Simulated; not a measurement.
# CoBaO3, a composed functional: a self-consistent calculation at fixed positions

Program: an electronic-structure code (development build), plane waves with its own PAW datasets. The cell is a known structure type with other elements put in, at an estimated volume. It was generated, and needn't be a real material.

## Input

Lengths are in Å, energies in eV and positions fractional. Keys for the starting density, mixing and convergence are left out.

```yaml
crystal:
  lattice:
    - [4.095271, 0.0, 0.0]
    - [0.0, 4.095271, 0.0]
    - [0.0, 0.0, 4.095271]
  atoms:
    - { symbol: Co, position: [0.0, 0.0, 0.0], spin: 3.0 }
    - { symbol: Ba, position: [0.5, 0.5, 0.5], spin: 0.0 }
    - { symbol: O, position: [0.5, 0.0, 0.0], spin: 0.0 }
    - { symbol: O, position: [0.0, 0.5, 0.0], spin: 0.0 }
    - { symbol: O, position: [0.0, 0.0, 0.5], spin: 0.0 }
kpoints:
  mp_grid: { grid: [5, 5, 5], shift: [0, 0, 0] }
magnetization:
  spin_polarized: true
scf:
  occupations: { method: fermi_dirac, width: 0.0639 }
hamiltonian:
  pseudopotentials: { kind: paw }
  xc:
    exchange: hjs_pbesol
    correlation: pbesol
    exx: { coeff: 0.333, omega: 0.157 }
basis:
  ecutwfc: 420
```

## Result

- Free energy: -12693.4427 eV per cell, -2538.6885 eV per atom (its zero depends on the PAW datasets)
- Energy extrapolated to zero smearing: -12693.4406 eV per cell
- Valence electrons: 45
- k-points at the start of the run: 10
- Spin: collinear
- Total spin moment of the cell: about 5.0 μB

Electrons near each atom are the smooth valence density's integral over a sphere (radii in Å: Co 1.39, Ba 1.40, O 0.95). The spheres may overlap, only waves up to 11 Å⁻¹ are summed, and the values aren't ionic charges. The spin moments are the program's own, from other spheres that don't overlap.

| Atom | Electrons | Spin moment, μB |
|---|---|---|
| Co 1 | 16.49 | 3.21 |
| Ba 2 | 7.33 | 0.00 |
| O 3 | 5.64 | 0.37 |
| O 4 | 5.48 | 0.88 |
| O 5 | 5.64 | 0.36 |

Long-wave Fourier components of the smooth valence density, as the integral over the cell of the density times exp(-iG·r), in electrons:

| h k l | d, Å | Re | Im |
|---|---|---|---|
| 0 0 1 | 4.095 | 13.6 | 0.00 |
| 0 1 0 | 4.095 | 14.0 | 0.00 |
| 1 0 0 | 4.095 | 13.5 | 0.00 |
| 0 1 1 | 2.896 | 10.8 | 0.00 |
| 0 1 -1 | 2.896 | 10.8 | 0.00 |
| 1 0 1 | 2.896 | 10.6 | 0.00 |
| 1 0 -1 | 2.896 | 10.6 | 0.00 |
| 1 1 0 | 2.896 | 11.0 | 0.00 |
| 1 -1 0 | 2.896 | 11.0 | 0.00 |
| 1 1 1 | 2.364 | -2.28 | 0.00 |
| 1 1 -1 | 2.364 | -2.28 | 0.00 |
| 1 -1 1 | 2.364 | -2.28 | 0.00 |
| 1 -1 -1 | 2.364 | -2.28 | 0.00 |
| 0 0 2 | 2.048 | 20.1 | 0.00 |

This state isn't known to be the ground state. A hybrid can settle in a wrong state on a partly filled d or f shell, so these values are doubtful.
